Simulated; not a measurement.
# CdN2Br2, LDA: a self-consistent calculation at fixed positions

Program: an electronic-structure code (development build), plane waves with its own PAW datasets. The cell is a slab in vacuum. It was generated, and needn't be a real material.

## Input

Lengths are in Å, energies in eV and positions fractional. Keys for the starting density, mixing and convergence are left out.

```yaml
crystal:
  lattice:
    - [4.207741, 0.0, 0.0]
    - [-0.02246, -6.187515, 0.0]
    - [0.0, 0.0, 20.13997028]
  atoms:
    - { symbol: Cd, position: [0.071887, 0.95901, 0.50665803] }
    - { symbol: "N", position: [0.993977, 0.702135, 0.57636865] }
    - { symbol: "N", position: [0.983916, 0.236542, 0.43451407] }
    - { symbol: Br, position: [0.524848, 0.235343, 0.5779537] }
    - { symbol: Br, position: [0.4731, 0.834835, 0.4220463] }
kpoints:
  mp_grid: { grid: [4, 3, 1], shift: [0.0, 0.5, 0.0] }
magnetization:
  spin_polarized: false
scf:
  occupations: { method: cold, width: 0.0201 }
  lower_state_search: "off"
hamiltonian:
  pseudopotentials: { kind: paw }
  xc: lda
efield:
  axis: 3
  dipole_correction: true
  amplitude: -0.039
basis:
  ecutwfc: 420
```

## Result

- Free energy: -14239.8667 eV per cell, -2847.9733 eV per atom (its zero depends on the PAW datasets)
- Energy extrapolated to zero smearing: -14239.8658 eV per cell
- Valence electrons: 44
- k-points at the start of the run: 7
- Spin: not polarised

Electrons near each atom are the smooth valence density's integral over a sphere (radii in Å: Cd 1.40, N 1.02, Br 1.40). The spheres may overlap, only waves up to 11 Å⁻¹ are summed, and the values aren't ionic charges.

| Atom | Electrons |
|---|---|
| Cd 1 | 18.75 |
| N 2 | 4.14 |
| N 3 | 4.08 |
| Br 4 | 5.79 |
| Br 5 | 5.90 |

Long-wave Fourier components of the smooth valence density, as its integral over the cell times exp(-iG·r), in electrons:

| h k l | d, Å | Re | Im |
|---|---|---|---|
| 0 0 1 | 20.140 | -40.8 | 1.15 |
| 0 0 2 | 10.070 | 32.2 | -2.03 |
| 0 0 3 | 6.713 | -21.2 | 2.50 |
| 0 1 0 | 6.188 | 19.6 | 3.55 |
| 0 1 1 | 5.915 | -18.2 | -4.65 |
| 0 1 -1 | 5.915 | -20.0 | -2.36 |
| 0 1 2 | 5.272 | 16.7 | 5.14 |
| 0 1 -2 | 5.272 | 18.8 | 1.64 |
| 0 0 4 | 5.035 | 11.1 | -2.58 |
| 0 1 3 | 4.550 | -15.6 | -4.76 |
| 0 1 -3 | 4.550 | -16.4 | -1.74 |
| 1 0 0 | 4.208 | 13.5 | -6.48 |
| 1 0 1 | 4.119 | -14.0 | 7.30 |
| 1 0 -1 | 4.119 | -13.4 | 5.60 |

This state isn't known to be the ground state.
